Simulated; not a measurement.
# Ni6MnO8, r2SCAN: a self-consistent calculation at fixed positions

Program: an electronic-structure code (development build), plane waves with its own PAW datasets. The cell is a slab in vacuum. It was generated, and needn't be a real material.

## Input

Lengths are in Å, energies in eV and positions fractional. Keys for the starting density, mixing and convergence are left out.

```yaml
crystal:
  lattice:
    - [5.822987, 0.0, 0.0]
    - [-0.027009, -6.065684, 0.0]
    - [0.0, 0.0, 11.605162]
  atoms:
    - { symbol: Ni, position: [0.626662, 0.356451, 0.260419] }
    - { symbol: Ni, position: [0.383443, 0.119745, 0.077682] }
    - { symbol: Ni, position: [0.123851, 0.841646, 0.254785] }
    - { symbol: Ni, position: [0.887849, 0.615686, 0.081552] }
    - { symbol: Ni, position: [0.635019, 0.866558, 0.258057] }
    - { symbol: Ni, position: [0.135941, 0.356493, 0.255596] }
    - { symbol: Mn, position: [0.890752, 0.119526, 0.084054] }
    - { symbol: O, position: [0.88578, 0.621475, 0.26377] }
    - { symbol: O, position: [0.391573, 0.099249, 0.253967] }
    - { symbol: O, position: [0.127529, 0.344979, 0.078884] }
    - { symbol: O, position: [0.875429, 0.106416, 0.246106] }
    - { symbol: O, position: [0.650528, 0.895778, 0.080241] }
    - { symbol: O, position: [0.375792, 0.607172, 0.272421] }
    - { symbol: O, position: [0.652973, 0.354407, 0.083387] }
    - { symbol: O, position: [0.116612, 0.884839, 0.070414] }
kpoints:
  mp_grid: { grid: [3, 3, 1], shift: [0.5, 0.0, 0.0] }
magnetization:
  spin_polarized: false
scf:
  occupations: { method: cold, width: 0.2849 }
  lower_state_search: "off"
hamiltonian:
  pseudopotentials: { kind: paw }
  xc: r2scan
basis:
  ecutwfc: 500
```

## Result

- Free energy: -43509.3109 eV per cell, -2900.6207 eV per atom (its zero depends on the PAW datasets)
- Energy extrapolated to zero smearing: -43509.3185 eV per cell
- Valence electrons: 171
- k-points at the start of the run: 5
- Spin: not polarised

Electrons near each atom are the smooth valence density's integral over a sphere (radii in Å: Ni 1.38, Mn 1.40, O 0.95). The spheres may overlap, only waves up to 11 Å⁻¹ are summed, and the values aren't ionic charges.

| Atom | Electrons |
|---|---|
| Ni 1 | 17.40 |
| Ni 2 | 17.50 |
| Ni 3 | 17.53 |
| Ni 4 | 17.30 |
| Ni 5 | 17.54 |
| Ni 6 | 17.39 |
| Mn 7 | 15.31 |
| O 8 | 5.61 |
| O 9 | 5.61 |
| O 10 | 5.61 |
| O 11 | 5.68 |
| O 12 | 5.59 |
| O 13 | 5.55 |
| O 14 | 5.59 |
| O 15 | 5.58 |

Long-wave Fourier components of the smooth valence density, as its integral over the cell times exp(-iG·r), in electrons:

| h k l | d, Å | Re | Im |
|---|---|---|---|
| 0 0 1 | 11.605 | 59.7 | -129 |
| 0 1 0 | 6.066 | 11.5 | -10.3 |
| 1 0 0 | 5.823 | 11.9 | 9.54 |
| 0 0 2 | 5.803 | -50.7 | -49.3 |
| 0 1 1 | 5.376 | 6.38 | -15.3 |
| 0 1 -1 | 5.376 | 15.8 | -4.89 |
| 1 0 1 | 5.205 | 16.5 | 1.55 |
| 1 0 -1 | 5.205 | 5.71 | 13.3 |
| 1 -1 0 | 4.210 | -2.60 | -17.9 |
| 0 1 2 | 4.193 | -4.26 | -16.3 |
| 0 1 -2 | 4.193 | 15.8 | 4.88 |
| 1 1 0 | 4.191 | -18.5 | 5.62 |
| 1 0 2 | 4.110 | 13.0 | -8.28 |
| 1 0 -2 | 4.110 | -2.44 | 14.2 |

This state isn't known to be the ground state.
